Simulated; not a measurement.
# NiAsO4, r2SCAN with spin-orbit coupling: a self-consistent calculation at fixed positions

Program: an electronic-structure code (development build), plane waves with its own PAW datasets. The cell is a known structure type with other elements put in, at an estimated volume. It was generated, and needn't be a real material.

## Input

Lengths are in Å, energies in eV and positions fractional. Keys for the starting density, mixing and convergence are left out.

```yaml
crystal:
  lattice:
    - [-2.377289, 2.377289, 3.221469]
    - [2.377289, -2.377289, 3.221469]
    - [2.377289, 2.377289, -3.221469]
  atoms:
    - { symbol: Ni, position: [0.0, 0.0, 0.0], spin: 2, spin_axis: [0.51056, 0.51056, -0.69186] }
    - { symbol: As, position: [0.25, 0.75, 0.5] }
    - { symbol: O, position: [0.389, 0.35, 0.503] }
    - { symbol: O, position: [0.65, 0.153, 0.039] }
    - { symbol: O, position: [0.847, 0.886, 0.497] }
    - { symbol: O, position: [0.114, 0.611, 0.961] }
kpoints:
  mp_grid: { grid: [5, 5, 5], shift: [0.0, 0.0, 0.0] }
magnetization:
  noncollinear: true
  spin_orbit: true
scf:
  occupations: { method: fermi_dirac, width: 0.0588 }
hamiltonian:
  pseudopotentials: { kind: paw_fr }
  xc: r2scan
basis:
  ecutwfc: 500
```

## Result

- Free energy: -12971.0811 eV per cell, -2161.8469 eV per atom (its zero depends on the PAW datasets)
- Energy extrapolated to zero smearing: -12971.0794 eV per cell
- Valence electrons: 57
- k-points at the start of the run: 125
- Spin: spinor wavefunctions
- Total spin moment of the cell: about (1.5, 1.5, -2.1) μB

Electrons near each atom are the smooth valence density's integral over a sphere (radii in Å: Ni 1.38, As 1.40, O 0.95). The spheres may overlap, only waves up to 11 Å⁻¹ are summed, and the values aren't ionic charges. The spin moments are the program's own, under a smooth weight round each atom that overlaps its neighbours', so an atom can show some of a neighbour's spin and they needn't add up to the total.

| Atom | Electrons | Spin moment (x, y, z), μB |
|---|---|---|
| Ni 1 | 18.37 | 0.96, 0.96, -1.30 |
| As 2 | 14.09 | 0.00, 0.00, 0.00 |
| O 3 | 5.53 | 0.19, 0.19, -0.26 |
| O 4 | 5.53 | 0.19, 0.19, -0.26 |
| O 5 | 5.53 | 0.19, 0.19, -0.26 |
| O 6 | 5.53 | 0.19, 0.19, -0.26 |

Long-wave Fourier components of the smooth valence density, as its integral over the cell times exp(-iG·r), in electrons:

| h k l | d, Å | Re | Im |
|---|---|---|---|
| 0 1 0 | 3.826 | 14.5 | 9.42 |
| 0 1 -1 | 3.826 | 14.5 | -9.42 |
| 1 0 0 | 3.826 | 14.5 | -9.42 |
| 1 0 -1 | 3.826 | 14.5 | 9.42 |
| 0 0 1 | 3.362 | 3.38 | 0.00 |
| 1 -1 0 | 3.362 | 3.38 | 0.00 |
| 1 1 -1 | 3.221 | 5.13 | 0.00 |
| 1 -1 1 | 2.377 | 5.92 | 0.00 |
| 1 -1 -1 | 2.377 | 5.92 | 0.00 |
| 0 2 -1 | 2.326 | 19.9 | -14.0 |
| 1 1 0 | 2.326 | 19.9 | 14.0 |
| 1 1 -2 | 2.326 | 19.9 | 14.0 |
| 2 0 -1 | 2.326 | 19.9 | -14.0 |
| 0 1 1 | 2.019 | 8.60 | -8.30 |

This state isn't known to be the ground state.
